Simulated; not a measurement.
# Rb2Br6Mn2, r2SCAN: a self-consistent calculation at fixed positions

Program: an electronic-structure code (development build), plane waves with its own PAW datasets. The cell is a crystal's, with a point defect. It was generated, and needn't be a real material.

## Input

Lengths are in Å, energies in eV and positions fractional. Keys for the starting density, mixing and convergence are left out.

```yaml
crystal:
  lattice:
    - [3.813603, 6.725898, 0.047076]
    - [-3.651272, 6.632176, -0.092897]
    - [0.122734, -0.023196, 6.410688]
  atoms:
    - { symbol: Rb, position: [0.354245, 0.311011, 0.754575] }
    - { symbol: Br, position: [0.656423, 0.656537, 0.217934] }
    - { symbol: Br, position: [0.170711, 0.176148, 0.193372] }
    - { symbol: Br, position: [0.846089, 0.300221, 0.763911] }
    - { symbol: Br, position: [0.63917, 0.174364, 0.281175] }
    - { symbol: Br, position: [0.852796, 0.847041, 0.764546] }
    - { symbol: Rb, position: [0.173979, 0.656291, 0.242101] }
    - { symbol: Br, position: [0.321917, 0.852327, 0.747638] }
    - { symbol: Mn, position: [0.967629, 0.012518, 0.020359] }
    - { symbol: Mn, position: [0.984482, 0.024731, 0.531608] }
kpoints:
  mp_grid: { grid: [3, 3, 3], shift: [0.5, 0.0, 0.0] }
magnetization:
  spin_polarized: false
scf:
  occupations: { method: methfessel_paxton, width: 0.126 }
  lower_state_search: "off"
hamiltonian:
  pseudopotentials: { kind: paw }
  xc: r2scan
basis:
  ecutwfc: 500
```

## Result

- Free energy: -31124.7456 eV per cell, -3112.4746 eV per atom (its zero depends on the PAW datasets)
- Energy extrapolated to zero smearing: -31124.7410 eV per cell
- Valence electrons: 90
- k-points at the start of the run: 14
- Spin: not polarised

Electrons near each atom are the smooth valence density's integral over a sphere (radii in Å: Rb 1.40, Br 1.40, Mn 1.40). The spheres may overlap, only waves up to 11 Å⁻¹ are summed, and the values aren't ionic charges.

| Atom | Electrons |
|---|---|
| Rb 1 | 7.44 |
| Br 2 | 6.00 |
| Br 3 | 6.04 |
| Br 4 | 6.17 |
| Br 5 | 6.05 |
| Br 6 | 6.11 |
| Rb 7 | 7.47 |
| Br 8 | 6.03 |
| Mn 9 | 14.12 |
| Mn 10 | 14.20 |

Long-wave Fourier components of the smooth valence density, as its integral over the cell times exp(-iG·r), in electrons:

| h k l | d, Å | Re | Im |
|---|---|---|---|
| 1 1 0 | 6.677 | 28.0 | 4.02 |
| 1 0 0 | 6.582 | 25.7 | 0.61 |
| 0 1 0 | 6.444 | 27.3 | -5.36 |
| 0 0 1 | 6.407 | 3.77 | 1.22 |
| 1 0 1 | 4.661 | 1.34 | 1.82 |
| 1 1 -1 | 4.641 | -1.53 | -1.63 |
| 0 1 -1 | 4.629 | -3.59 | -3.59 |
| 1 1 1 | 4.605 | -1.52 | 0.92 |
| 1 0 -1 | 4.524 | 1.52 | -1.30 |
| 0 1 1 | 4.463 | 3.33 | 5.58 |
| 2 1 0 | 3.865 | 25.5 | 4.98 |
| 1 2 0 | 3.781 | 23.3 | -0.67 |
| 1 -1 0 | 3.730 | 22.5 | 4.77 |
| 2 2 0 | 3.339 | 5.30 | 1.44 |

This state isn't known to be the ground state.
